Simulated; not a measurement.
# Si2Ir2Nd, PBE +U: a self-consistent calculation at fixed positions

Program: an electronic-structure code (development build), plane waves with its own PAW datasets. The cell is strained, with displaced atoms. It was generated, and needn't be a real material.

## Input

Lengths are in Å, energies in eV and positions fractional. Keys for the starting density, mixing and convergence are left out.

```yaml
crystal:
  lattice:
    - [-0.043837, 4.094986, -0.017114]
    - [4.056742, -0.043837, 0.022904]
    - [1.978098, 2.046761, -5.131678]
  atoms:
    - { symbol: Si, position: [0.377327, 0.361338, 0.245661], spin: 0.0 }
    - { symbol: Si, position: [0.624651, 0.626954, 0.75818], spin: 0.0 }
    - { symbol: Ir, position: [0.743476, 0.231861, 0.485103], spin: 1.0 }
    - { symbol: Ir, position: [0.230598, 0.761826, 0.50793], spin: 1.0 }
    - { symbol: Nd, position: [0.996517, 0.988313, 0.000736], spin: 3.0 }
kpoints:
  mp_grid: { grid: [5, 5, 4], shift: [0.5, 0.5, 0.0] }
magnetization:
  spin_polarized: true
scf:
  occupations: { method: fermi_dirac }
hamiltonian:
  pseudopotentials: { kind: paw }
  xc: pbe
  hubbard:
    projectors: all-electron-ortho-atomic
    sites:
      - { species: Ir, l: d, u_eff: 2.58 }
      - { species: Nd, l: f, u_eff: 4.93 }
basis:
  ecutwfc: 420
```

## Result

- Free energy: -32473.5358 eV per cell, -6494.7072 eV per atom (its zero depends on the PAW datasets)
- Energy extrapolated to zero smearing: -32473.5029 eV per cell
- Valence electrons: 56
- k-points at the start of the run: 51
- Spin: collinear
- Total spin moment of the cell: about 3.1 μB

Electrons near each atom are the smooth valence density's integral over a sphere (radii in Å: Si 1.40, Ir 1.40, Nd 1.40). The spheres may overlap, only waves up to 11 Å⁻¹ are summed, and the values aren't ionic charges. The spin moments are the program's own, from other spheres that don't overlap.

| Atom | Electrons | Spin moment, μB |
|---|---|---|
| Si 1 | 4.00 | 0.00 |
| Si 2 | 3.91 | 0.00 |
| Ir 3 | 16.30 | 0.00 |
| Ir 4 | 16.30 | 0.00 |
| Nd 5 | 11.49 | 3.02 |

Long-wave Fourier components of the smooth valence density, as the integral over the cell of the density times exp(-iG·r), in electrons:

| h k l | d, Å | Re | Im |
|---|---|---|---|
| 0 0 1 | 5.134 | -17.4 | -0.67 |
| 1 0 1 | 3.814 | 6.52 | 0.27 |
| 1 0 0 | 3.792 | 6.79 | 0.28 |
| 0 1 0 | 3.787 | 8.21 | 0.57 |
| 0 1 1 | 3.758 | 1.56 | 0.34 |
| 1 -1 0 | 2.913 | -11.1 | -1.62 |
| 1 1 1 | 2.851 | -10.9 | -1.76 |
| 1 0 2 | 2.637 | 4.52 | -0.19 |
| 0 1 -1 | 2.630 | 5.96 | 0.47 |
| 1 0 -1 | 2.616 | 4.28 | 0.02 |
| 0 1 2 | 2.602 | 10.1 | 0.61 |
| 0 0 2 | 2.567 | 20.3 | 0.71 |
| 1 -1 1 | 2.549 | 21.6 | 1.12 |
| 1 -1 -1 | 2.519 | 21.1 | 0.42 |

This state isn't known to be the ground state. An open f shell has many self-consistent states, and a run often ends in a higher one.
